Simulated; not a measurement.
# F6Cr2K2, r2SCAN: a self-consistent calculation at fixed positions

Program: an electronic-structure code (development build), plane waves with its own PAW datasets. The cell is strained, with displaced atoms. It was generated, and needn't be a real material.

## Input

Lengths are in Å, energies in eV and positions fractional. Keys for the starting density, mixing and convergence are left out.

```yaml
crystal:
  lattice:
    - [-0.320193, 5.83347, 0.013305]
    - [2.977611, 2.968484, 4.332736]
    - [2.726582, 2.932718, -4.148875]
  atoms:
    - { symbol: F, position: [0.986478, 0.226624, 0.21847] }
    - { symbol: F, position: [0.039591, 0.744377, 0.756235] }
    - { symbol: F, position: [0.50208, 0.224793, 0.757713] }
    - { symbol: F, position: [0.486597, 0.781916, 0.234497] }
    - { symbol: F, position: [0.425596, 0.288473, 0.280012] }
    - { symbol: F, position: [0.539532, 0.722844, 0.716515] }
    - { symbol: Cr, position: [0.486318, 0.513872, 0.513353] }
    - { symbol: K, position: [0.008552, 0.233269, 0.738134] }
    - { symbol: K, position: [0.969209, 0.763143, 0.295887] }
    - { symbol: Cr, position: [0.485087, 0.987837, 0.019839] }
kpoints:
  mp_grid: { grid: [4, 4, 4], shift: [0.5, 0.5, 0.5] }
magnetization:
  spin_polarized: false
scf:
  occupations: { method: gaussian, width: 0.1256 }
  lower_state_search: "off"
hamiltonian:
  pseudopotentials: { kind: paw }
  xc: r2scan
basis:
  ecutwfc: 500
```

## Result

- Free energy: -14713.4418 eV per cell, -1471.3442 eV per atom (its zero depends on the PAW datasets)
- Energy extrapolated to zero smearing: -14713.3646 eV per cell
- Valence electrons: 88
- k-points at the start of the run: 32
- Spin: not polarised

Electrons near each atom are the smooth valence density's integral over a sphere (radii in Å: F 0.96, Cr 1.40, K 1.40). The spheres may overlap, only waves up to 11 Å⁻¹ are summed, and the values aren't ionic charges.

| Atom | Electrons |
|---|---|
| F 1 | 6.72 |
| F 2 | 6.74 |
| F 3 | 6.71 |
| F 4 | 6.79 |
| F 5 | 6.73 |
| F 6 | 6.76 |
| Cr 7 | 13.39 |
| K 8 | 7.82 |
| K 9 | 7.82 |
| Cr 10 | 13.58 |

Long-wave Fourier components of the smooth valence density, as its integral over the cell times exp(-iG·r), in electrons:

| h k l | d, Å | Re | Im |
|---|---|---|---|
| 0 1 0 | 5.043 | 1.71 | 1.94 |
| 1 1 0 | 4.823 | -1.01 | -2.08 |
| 1 0 1 | 4.790 | -0.72 | 0.01 |
| 0 0 1 | 4.773 | -2.60 | -0.08 |
| 1 0 0 | 4.282 | -21.2 | -3.87 |
| 0 1 -1 | 4.236 | 22.2 | 0.76 |
| 1 1 1 | 4.099 | -21.0 | -0.37 |
| 1 -1 1 | 3.067 | -18.0 | -1.12 |
| 1 2 0 | 3.014 | -17.5 | -3.10 |
| 0 1 1 | 3.006 | 18.4 | -4.56 |
| 1 1 -1 | 2.959 | -16.3 | -6.83 |
| 2 1 1 | 2.918 | 19.3 | 0.46 |
| 1 0 2 | 2.881 | -16.1 | 5.08 |
| 1 -1 0 | 2.629 | 3.77 | 2.30 |

This state isn't known to be the ground state.
